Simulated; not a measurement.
# Br4Rh2Ag2, LDA: a self-consistent calculation at fixed positions

Program: an electronic-structure code (development build), plane waves with its own PAW datasets. The cell is a known structure type with other elements put in, then strained and with its atoms displaced. It was generated, and needn't be a real material.

## Input

Lengths are in Å, energies in eV and positions fractional. Keys for the starting density, mixing and convergence are left out.

```yaml
crystal:
  lattice:
    - [-3.771901, 3.740079, 3.465235]
    - [3.780394, -3.635371, 3.360479]
    - [3.631647, 3.495118, -3.351232]
  atoms:
    - { symbol: Br, position: [0.71209, 0.187249, 0.891196] }
    - { symbol: Br, position: [0.214695, 0.316272, 0.52742] }
    - { symbol: Br, position: [0.312193, 0.841539, 0.151721] }
    - { symbol: Br, position: [0.829458, 0.668493, 0.508687] }
    - { symbol: Rh, position: [0.213582, 0.227162, 0.998747], spin: 1, spin_axis: [0.6, 0.57745, -0.55367] }
    - { symbol: Rh, position: [0.744759, 0.737837, 0.969452], spin: -1, spin_axis: [0.6, 0.57745, -0.55367] }
    - { symbol: Ag, position: [0.260931, 0.76638, 0.514742] }
    - { symbol: Ag, position: [0.751253, 0.24479, 0.519495] }
kpoints:
  mp_grid: { grid: [4, 4, 4], shift: [0.0, 0.0, 0.0] }
magnetization:
  noncollinear: true
  spin_orbit: false
scf:
  occupations: { method: fermi_dirac }
hamiltonian:
  pseudopotentials: { kind: paw }
  xc: lda
basis:
  ecutwfc: 420
```

## Result

- Free energy: -38244.1698 eV per cell, -4780.5212 eV per atom (its zero depends on the PAW datasets)
- Energy extrapolated to zero smearing: -38244.0230 eV per cell
- Valence electrons: 100
- k-points at the start of the run: 36
- Spin: spinor wavefunctions
- Total spin moment of the cell: about (2.3, 2.2, -2.1) μB

Electrons near each atom are the smooth valence density's integral over a sphere (radii in Å: Br 1.40, Rh 1.40, Ag 1.40). The spheres may overlap, only waves up to 11 Å⁻¹ are summed, and the values aren't ionic charges. The spin moments are the program's own, under a smooth weight round each atom that overlaps its neighbours', so an atom can show some of a neighbour's spin and they needn't add up to the total.

| Atom | Electrons | Spin moment (x, y, z), μB |
|---|---|---|
| Br 1 | 6.11 | 0.06, 0.06, -0.06 |
| Br 2 | 6.00 | 0.06, 0.06, -0.06 |
| Br 3 | 6.12 | 0.05, 0.05, -0.05 |
| Br 4 | 6.09 | 0.06, 0.06, -0.06 |
| Rh 5 | 15.64 | 0.80, 0.77, -0.74 |
| Rh 6 | 15.64 | 0.80, 0.77, -0.74 |
| Ag 7 | 18.13 | 0.03, 0.03, -0.03 |
| Ag 8 | 18.18 | 0.03, 0.03, -0.03 |

Long-wave Fourier components of the smooth valence density, as its integral over the cell times exp(-iG·r), in electrons:

| h k l | d, Å | Re | Im |
|---|---|---|---|
| 1 -1 0 | 5.276 | -7.40 | -0.75 |
| 0 0 1 | 5.077 | -7.32 | 6.53 |
| 1 0 0 | 5.041 | 2.20 | 0.13 |
| 0 1 0 | 5.027 | 3.32 | -0.60 |
| 1 0 -1 | 5.010 | 7.60 | 0.65 |
| 0 1 -1 | 4.886 | 1.50 | 0.35 |
| 1 -1 -1 | 3.704 | 43.7 | 0.78 |
| 1 -1 1 | 3.614 | 41.2 | 2.17 |
| 1 1 -1 | 3.412 | -35.9 | -4.22 |
| 2 -1 -1 | 3.020 | -3.58 | 1.13 |
| 2 -1 0 | 3.002 | 9.00 | -1.16 |
| 1 -2 0 | 2.993 | -11.9 | 0.87 |
| 0 1 1 | 2.951 | 5.33 | -1.40 |
| 1 -2 1 | 2.939 | 9.95 | -1.94 |

This state isn't known to be the ground state.
